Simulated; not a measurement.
# LuGe, a composed functional: a self-consistent calculation at fixed positions

Program: an electronic-structure code (development build), plane waves with its own PAW datasets. The cell is a known structure type with other elements put in, at an estimated volume. It was generated, and needn't be a real material.

## Input

Lengths are in Å, energies in eV and positions fractional. Keys for the starting density, mixing and convergence are left out.

```yaml
crystal:
  lattice:
    - [0.0, 2.864277, 2.864277]
    - [2.864277, 0.0, 2.864277]
    - [2.864277, 2.864277, 0.0]
  atoms:
    - { symbol: Lu, position: [0.5, 0.5, 0.5] }
    - { symbol: Ge, position: [0.0, 0.0, 0.0] }
kpoints:
  mp_grid: { grid: [3, 3, 3], shift: [0, 0, 0] }
magnetization:
  spin_polarized: false
scf:
  occupations: { method: fermi_dirac }
hamiltonian:
  pseudopotentials: { kind: paw }
  xc:
    exchange: pbe
    correlation: pbe
    exx: { coeff: 0.489, omega: 0.302 }
basis:
  ecutwfc: 420
```

## Result

The hybrid ran on the mesh above. Its free energy and density were then corrected to a 5×5×5 mesh, by adding the change that a PBE run showed between the two meshes.

- Free energy: -19030.1349 eV per cell, -9515.0675 eV per atom (its zero depends on the PAW datasets)
- Valence electrons: 39
- k-points at the start of the run: 4
- Spin: not polarised

Electrons near each atom are the smooth valence density's integral over a sphere (radii in Å: Lu 1.40, Ge 1.40). The spheres may overlap, only waves up to 11 Å⁻¹ are summed, and the values aren't ionic charges.

| Atom | Electrons |
|---|---|
| Lu 1 | 22.77 |
| Ge 2 | 13.08 |

Long-wave Fourier components of the smooth valence density, as its integral over the cell times exp(-iG·r), in electrons:

| h k l | d, Å | Re | Im |
|---|---|---|---|
| 0 0 1 | 3.307 | -7.82 | 0.00 |
| 0 1 0 | 3.307 | -7.82 | 0.00 |
| 1 0 0 | 3.307 | -7.82 | 0.00 |
| 1 1 1 | 3.307 | -7.82 | 0.00 |
| 0 1 1 | 2.864 | 26.1 | 0.00 |
| 1 0 1 | 2.864 | 26.1 | 0.00 |
| 1 1 0 | 2.864 | 26.1 | 0.00 |
| 0 1 -1 | 2.025 | 20.1 | 0.00 |
| 1 0 -1 | 2.025 | 20.1 | 0.00 |
| 1 1 2 | 2.025 | 20.1 | 0.00 |
| 1 2 1 | 2.025 | 20.1 | 0.00 |
| 1 -1 0 | 2.025 | 20.1 | 0.00 |
| 2 1 1 | 2.025 | 20.1 | 0.00 |
| 0 1 2 | 1.727 | -4.25 | 0.00 |

This state isn't known to be the ground state.
